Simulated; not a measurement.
# Ni2, PBE: a self-consistent calculation at fixed positions

Program: an electronic-structure code (development build), plane waves with its own PAW datasets. The system is an isolated atom, molecule or cluster in a periodic box.

## Input

Lengths are in Å, energies in eV and positions fractional. Keys for the starting density, mixing and convergence are left out.

```yaml
crystal:
  lattice:
    - [9.504021, 0.0, 0.0]
    - [0.0, 8.439783, 0.0]
    - [0.0, 0.0, 8.225818]
  atoms:
    - { symbol: Ni, position: [0.09344, 0.121539, 0.385877] }
    - { symbol: Ni, position: [0.995574, 0.97287, 0.621222] }
kpoints:
  mp_grid: { grid: [1, 1, 1], shift: [0.0, 0.0, 0.0] }
magnetization:
  spin_polarized: false
scf:
  occupations: { method: fermi_dirac }
  lower_state_search: "off"
hamiltonian:
  pseudopotentials: { kind: paw }
  xc: pbe
basis:
  ecutwfc: 420
```

## Result

- Free energy: -11672.0047 eV per cell, -5836.0023 eV per atom (its zero depends on the PAW datasets)
- Energy extrapolated to zero smearing: -11671.7333 eV per cell
- Valence electrons: 36
- k-points at the start of the run: 1
- Spin: not polarised

Electrons near each atom are the smooth valence density's integral over a sphere (radii in Å: Ni 1.38). The spheres may overlap, only waves up to 11 Å⁻¹ are summed, and the values aren't ionic charges.

| Atom | Electrons |
|---|---|
| Ni 1 | 16.92 |
| Ni 2 | 16.92 |

Long-wave Fourier components of the smooth valence density, as its integral over the cell times exp(-iG·r), in electrons:

| h k l | d, Å | Re | Im |
|---|---|---|---|
| 1 0 0 | 9.504 | 31.9 | -9.15 |
| 0 1 0 | 8.440 | 29.5 | -9.01 |
| 0 0 1 | 8.226 | -25.6 | 0.57 |
| 1 1 0 | 6.311 | 20.1 | -13.1 |
| 1 -1 0 | 6.311 | 32.9 | 0.56 |
| 1 0 1 | 6.220 | -28.9 | 9.00 |
| 1 0 -1 | 6.220 | -16.4 | 4.31 |
| 0 1 1 | 5.891 | -30.2 | 9.96 |
| 0 1 -1 | 5.891 | -11.7 | 3.28 |
| 1 1 1 | 5.007 | -26.4 | 18.0 |
| 1 1 -1 | 5.007 | -1.91 | 1.18 |
| 1 -1 1 | 5.007 | -20.1 | 0.11 |
| 1 -1 -1 | 5.007 | -26.8 | -1.05 |
| 2 0 0 | 4.752 | 22.0 | -13.8 |

This state isn't known to be the ground state.
